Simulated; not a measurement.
# Sn2Rb4Au7, PBE: a self-consistent calculation at fixed positions

Program: an electronic-structure code (development build), plane waves with its own PAW datasets. The cell matches entry 7209423 of the Crystallography Open Database, at 1.030 times its volume per atom.

## Input

Lengths are in Å, energies in eV and positions fractional. Keys for the starting density, mixing and convergence are left out.

```yaml
crystal:
  lattice:
    - [6.869292, 0.0, 0.0]
    - [-3.434646, 5.948983, 0.0]
    - [-3.434646, 1.982994, 9.794039]
  atoms:
    - { symbol: Sn, position: [0.4507, 0.5493, 0.3521] }
    - { symbol: Sn, position: [0.5493, 0.4507, 0.6479] }
    - { symbol: Rb, position: [0.8122, 0.1878, 0.4366] }
    - { symbol: Rb, position: [0.1878, 0.8122, 0.5634] }
    - { symbol: Au, position: [0.0, 0.0, 0.0] }
    - { symbol: Au, position: [0.7867, 0.2133, 0.7688] }
    - { symbol: Au, position: [0.7867, 0.8046, 0.7688] }
    - { symbol: Au, position: [0.1954, 0.2133, 0.7688] }
    - { symbol: Au, position: [0.2133, 0.7867, 0.2312] }
    - { symbol: Au, position: [0.8046, 0.7867, 0.2312] }
    - { symbol: Au, position: [0.2133, 0.1954, 0.2312] }
    - { symbol: Rb, position: [0.6848, 0.3152, 0.0544] }
    - { symbol: Rb, position: [0.3152, 0.6848, 0.9456] }
kpoints:
  mp_grid: { grid: [3, 3, 2], shift: [0.5, 0.5, 0.0] }
magnetization:
  spin_polarized: false
scf:
  occupations: { method: fermi_dirac }
  lower_state_search: "off"
hamiltonian:
  pseudopotentials: { kind: paw }
  xc: pbe
basis:
  ecutwfc: 420
```

## Result

- Free energy: -117167.7333 eV per cell, -9012.9026 eV per atom (its zero depends on the PAW datasets)
- Energy extrapolated to zero smearing: -117167.6765 eV per cell
- Valence electrons: 197
- k-points at the start of the run: 8
- Spin: not polarised

Electrons near each atom are the smooth valence density's integral over a sphere (radii in Å: Sn 1.40, Rb 1.40, Au 1.40). The spheres may overlap, only waves up to 11 Å⁻¹ are summed, and the values aren't ionic charges.

| Atom | Electrons |
|---|---|
| Sn 1 | 12.38 |
| Sn 2 | 12.38 |
| Rb 3 | 7.45 |
| Rb 4 | 7.45 |
| Au 5 | 17.85 |
| Au 6 | 17.85 |
| Au 7 | 17.86 |
| Au 8 | 17.86 |
| Au 9 | 17.85 |
| Au 10 | 17.86 |
| Au 11 | 17.86 |
| Rb 12 | 7.45 |
| Rb 13 | 7.45 |

Long-wave Fourier components of the smooth valence density, as its integral over the cell times exp(-iG·r), in electrons:

| h k l | d, Å | Re | Im |
|---|---|---|---|
| 0 0 1 | 9.794 | 15.5 | 0.00 |
| 1 0 0 | 5.831 | 20.0 | 0.00 |
| 0 1 0 | 5.831 | 20.0 | 0.00 |
| 1 -1 -1 | 5.831 | 20.0 | 0.00 |
| 0 1 1 | 5.514 | 52.1 | 0.00 |
| 1 0 -1 | 5.514 | 52.1 | 0.00 |
| 1 -1 0 | 5.514 | 52.2 | 0.00 |
| 0 0 2 | 4.897 | -63.6 | 0.00 |
| 1 0 1 | 4.623 | -6.21 | 0.00 |
| 0 1 -1 | 4.623 | -6.21 | 0.00 |
| 1 -1 -2 | 4.623 | -6.19 | 0.00 |
| 0 1 2 | 4.181 | -1.03 | 0.00 |
| 1 0 -2 | 4.181 | -1.03 | 0.00 |
| 1 -1 1 | 4.181 | -1.04 | 0.00 |

This state isn't known to be the ground state.
